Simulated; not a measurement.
# Fe4Yb2, r2SCAN: a self-consistent calculation at fixed positions

Program: an electronic-structure code (development build), plane waves with its own PAW datasets. The cell matches entry 1523366 of the Crystallography Open Database, at 1.000 times its volume per atom.

## Input

Lengths are in Å, energies in eV and positions fractional. Keys for the starting density, mixing and convergence are left out.

```yaml
crystal:
  lattice:
    - [0.0, 3.619216, 3.619216]
    - [3.619216, 0.0, 3.619216]
    - [3.619216, 3.619216, 0.0]
  atoms:
    - { symbol: Fe, position: [0.625, 0.625, 0.625] }
    - { symbol: Fe, position: [0.125, 0.625, 0.625] }
    - { symbol: Fe, position: [0.625, 0.625, 0.125] }
    - { symbol: Fe, position: [0.625, 0.125, 0.625] }
    - { symbol: Yb, position: [0.0, 0.0, 0.0] }
    - { symbol: Yb, position: [0.25, 0.25, 0.25] }
kpoints:
  mp_grid: { grid: [4, 4, 4], shift: [0.0, 0.0, 0.0] }
magnetization:
  spin_polarized: false
scf:
  occupations: { method: fermi_dirac, width: 0.0122 }
  lower_state_search: standard
hamiltonian:
  pseudopotentials: { kind: paw }
  xc: r2scan
basis:
  ecutwfc: 500
```

## Result

- Free energy: -45551.1074 eV per cell, -7591.8512 eV per atom (its zero depends on the PAW datasets)
- Energy extrapolated to zero smearing: -45551.1005 eV per cell
- Valence electrons: 112
- k-points at the start of the run: 8
- Spin: not polarised

Electrons near each atom are the smooth valence density's integral over a sphere (radii in Å: Fe 1.40, Yb 1.40). The spheres may overlap, only waves up to 11 Å⁻¹ are summed, and the values aren't ionic charges.

| Atom | Electrons |
|---|---|
| Fe 1 | 15.78 |
| Fe 2 | 15.78 |
| Fe 3 | 15.78 |
| Fe 4 | 15.78 |
| Yb 5 | 22.22 |
| Yb 6 | 22.22 |

Long-wave Fourier components of the smooth valence density, as its integral over the cell times exp(-iG·r), in electrons:

| h k l | d, Å | Re | Im |
|---|---|---|---|
| 0 0 1 | 4.179 | 0.43 | -0.43 |
| 0 1 0 | 4.179 | 0.43 | -0.43 |
| 1 0 0 | 4.179 | 0.43 | -0.43 |
| 1 1 1 | 4.179 | 0.43 | 0.43 |
| 0 1 -1 | 2.559 | 29.5 | 0.00 |
| 1 0 -1 | 2.559 | 29.5 | 0.00 |
| 1 1 2 | 2.559 | 29.5 | 0.00 |
| 1 2 1 | 2.559 | 29.5 | 0.00 |
| 1 -1 0 | 2.559 | 29.5 | 0.00 |
| 2 1 1 | 2.559 | 29.5 | 0.00 |
| 0 1 2 | 2.183 | 25.8 | 25.8 |
| 0 2 1 | 2.183 | 25.8 | 25.8 |
| 1 0 2 | 2.183 | 25.8 | 25.8 |
| 1 1 -1 | 2.183 | 25.8 | -25.8 |

This state isn't known to be the ground state.
